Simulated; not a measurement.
# LuNaCo2, PBE: a self-consistent calculation at fixed positions

Program: an electronic-structure code (development build), plane waves with its own PAW datasets. The cell is a known structure type with other elements put in, at an estimated volume. It was generated, and needn't be a real material.

## Input

Lengths are in Å, energies in eV and positions fractional. Keys for the starting density, mixing and convergence are left out.

```yaml
crystal:
  lattice:
    - [3.527562, 0.0, 0.0]
    - [-1.763781, 3.05496, 0.0]
    - [0.0, -2.036637, 5.998795]
  atoms:
    - { symbol: Lu, position: [0.5, 0.0, 0.5] }
    - { symbol: Na, position: [0.0, 0.0, 0.0] }
    - { symbol: Co, position: [0.24146, 0.48292, 0.72438] }
    - { symbol: Co, position: [0.75854, 0.51708, 0.27562] }
kpoints:
  mp_grid: { grid: [6, 6, 3], shift: [0.0, 0.0, 0.0] }
magnetization:
  spin_polarized: false
scf:
  occupations: { method: cold, width: 0.2464 }
  lower_state_search: "off"
hamiltonian:
  pseudopotentials: { kind: paw }
  xc: pbe
basis:
  ecutwfc: 420
```

## Result

- Free energy: -26466.4379 eV per cell, -6616.6095 eV per atom (its zero depends on the PAW datasets)
- Energy extrapolated to zero smearing: -26466.4635 eV per cell
- Valence electrons: 68
- k-points at the start of the run: 34
- Spin: not polarised

Electrons near each atom are the smooth valence density's integral over a sphere (radii in Å: Lu 1.40, Na 1.40, Co 1.39). The spheres may overlap, only waves up to 11 Å⁻¹ are summed, and the values aren't ionic charges.

| Atom | Electrons |
|---|---|
| Lu 1 | 23.57 |
| Na 2 | 8.67 |
| Co 3 | 16.71 |
| Co 4 | 16.71 |

Long-wave Fourier components of the smooth valence density, as its integral over the cell times exp(-iG·r), in electrons:

| h k l | d, Å | Re | Im |
|---|---|---|---|
| 0 0 1 | 5.999 | -19.3 | 0.00 |
| 0 1 -1 | 3.012 | -9.22 | 0.00 |
| 1 0 0 | 3.012 | -9.22 | 0.00 |
| 1 -1 0 | 3.012 | -9.22 | 0.00 |
| 0 0 2 | 2.999 | -0.06 | 0.00 |
| 1 0 -1 | 2.893 | -1.24 | 0.00 |
| 1 -1 1 | 2.893 | -1.24 | 0.00 |
| 0 1 0 | 2.893 | -1.23 | 0.00 |
| 0 1 -2 | 2.527 | 43.8 | 0.00 |
| 1 0 1 | 2.527 | 43.8 | 0.00 |
| 1 -1 -1 | 2.527 | 43.8 | 0.00 |
| 0 1 1 | 2.329 | -2.69 | 0.00 |
| 1 0 -2 | 2.329 | -2.69 | 0.00 |
| 1 -1 2 | 2.329 | -2.69 | 0.00 |

This state isn't known to be the ground state.
